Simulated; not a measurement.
# B4Mo2, a composed functional: a self-consistent calculation at fixed positions

Program: an electronic-structure code (development build), plane waves with its own PAW datasets. The cell is strained, with displaced atoms. It was generated, and needn't be a real material.

## Input

Lengths are in Å, energies in eV and positions fractional. Keys for the starting density, mixing and convergence are left out.

```yaml
crystal:
  lattice:
    - [4.433651, 2.4207, -0.234597]
    - [-1.593805, 2.621482, -0.031883]
    - [-0.10702, -0.100661, 3.075422]
  atoms:
    - { symbol: B, position: [0.151356, 0.470778, 0.496345] }
    - { symbol: B, position: [0.66183, 0.998229, 0.510002] }
    - { symbol: B, position: [0.316372, 0.002763, 0.487985] }
    - { symbol: B, position: [0.817681, 0.503433, 0.498273] }
    - { symbol: Mo, position: [0.997032, 0.986279, 0.983615] }
    - { symbol: Mo, position: [0.513279, 0.502998, 0.00257] }
kpoints:
  mp_grid: { grid: [4, 6, 6], shift: [0.0, 0.5, 0.0] }
magnetization:
  spin_polarized: false
scf:
  occupations: { method: fermi_dirac, width: 0.0871 }
  lower_state_search: "off"
hamiltonian:
  pseudopotentials: { kind: paw }
  xc: { exchange: { slater: 0.88, rpw86: 0.12 }, correlation: pbe }
basis:
  ecutwfc: 420
```

## Result

- Free energy: -10232.7668 eV per cell, -1705.4611 eV per atom (its zero depends on the PAW datasets)
- Energy extrapolated to zero smearing: -10232.7397 eV per cell
- Valence electrons: 40
- k-points at the start of the run: 72
- Spin: not polarised

Electrons near each atom are the smooth valence density's integral over a sphere (radii in Å: B 1.15, Mo 1.40). The spheres may overlap, only waves up to 11 Å⁻¹ are summed, and the values aren't ionic charges.

| Atom | Electrons |
|---|---|
| B 1 | 3.70 |
| B 2 | 3.79 |
| B 3 | 3.67 |
| B 4 | 3.89 |
| Mo 5 | 13.53 |
| Mo 6 | 13.47 |

Long-wave Fourier components of the smooth valence density, as the integral over the cell of the density times exp(-iG·r), in electrons:

| h k l | d, Å | Re | Im |
|---|---|---|---|
| 1 0 0 | 5.029 | 0.18 | 1.23 |
| 0 0 1 | 3.065 | 9.99 | 0.62 |
| 0 1 0 | 3.064 | -0.01 | 0.58 |
| 1 0 -1 | 2.733 | 0.07 | -0.16 |
| 1 -1 0 | 2.674 | 11.5 | -1.02 |
| 1 1 0 | 2.562 | 10.5 | -0.32 |
| 1 0 1 | 2.515 | -0.23 | 1.34 |
| 2 0 0 | 2.515 | 10.2 | -1.22 |
| 0 1 -1 | 2.194 | 0.01 | 0.04 |
| 0 1 1 | 2.141 | -0.09 | 1.26 |
| 1 -1 -1 | 2.044 | 10.0 | -0.94 |
| 2 0 -1 | 2.040 | 10.1 | -0.79 |
| 1 1 -1 | 2.035 | 10.3 | -0.21 |
| 2 -1 0 | 1.991 | 0.06 | 0.39 |

This state isn't known to be the ground state.
